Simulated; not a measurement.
# BSe2, r2SCAN0: a self-consistent calculation at fixed positions

Program: an electronic-structure code (development build), plane waves with its own PAW datasets. The cell is a known structure type with other elements put in, then strained and with its atoms displaced. It was generated, and needn't be a real material.

## Input

Lengths are in Å, energies in eV and positions fractional. Keys for the starting density, mixing and convergence are left out.

```yaml
crystal:
  lattice:
    - [-0.007405, 2.984591, 2.96324]
    - [2.859757, 0.033176, 2.922659]
    - [2.878585, 2.962838, 0.014348]
  atoms:
    - { symbol: B, position: [0.072731, 0.943686, 0.986876] }
    - { symbol: Se, position: [0.23948, 0.245963, 0.194974] }
    - { symbol: Se, position: [0.748987, 0.717248, 0.784789] }
kpoints:
  mp_grid: { grid: [3, 3, 3], shift: [0, 0, 0] }
magnetization:
  spin_polarized: false
scf:
  occupations: { method: fermi_dirac }
hamiltonian:
  pseudopotentials: { kind: paw }
  xc: r2scan0
basis:
  ecutwfc: 500
```

## Result

The hybrid ran on the mesh above. Its free energy and density were then corrected to a 5×5×5 mesh, by adding the change that an r2SCAN run showed between the two meshes.

- Free energy: -11106.4955 eV per cell, -3702.1652 eV per atom (its zero depends on the PAW datasets)
- Valence electrons: 35
- k-points at the start of the run: 14
- Spin: not polarised

Electrons near each atom are the smooth valence density's integral over a sphere (radii in Å: B 1.15, Se 1.40). The spheres may overlap, only waves up to 11 Å⁻¹ are summed, and the values aren't ionic charges.

| Atom | Electrons |
|---|---|
| B 1 | 2.36 |
| Se 2 | 14.98 |
| Se 3 | 14.96 |

Long-wave Fourier components of the smooth valence density, as its integral over the cell times exp(-iG·r), in electrons:

| h k l | d, Å | Re | Im |
|---|---|---|---|
| 1 0 0 | 3.400 | 2.03 | -0.59 |
| 1 1 1 | 3.388 | -3.49 | -1.11 |
| 0 0 1 | 3.367 | 7.90 | 0.53 |
| 0 1 0 | 3.338 | -0.69 | 0.26 |
| 1 0 1 | 2.957 | -19.2 | -2.48 |
| 1 1 0 | 2.935 | -19.8 | -3.35 |
| 0 1 1 | 2.873 | -19.3 | -3.19 |
| 2 1 1 | 2.103 | 15.7 | 3.68 |
| 1 1 2 | 2.065 | 13.9 | 3.88 |
| 0 1 -1 | 2.064 | 15.3 | 0.90 |
| 1 0 -1 | 2.062 | 15.9 | -0.63 |
| 1 -1 0 | 2.056 | 16.1 | -1.58 |
| 1 2 1 | 2.044 | 15.3 | 5.25 |
| 2 1 2 | 1.787 | 6.82 | 2.06 |

This state isn't known to be the ground state.
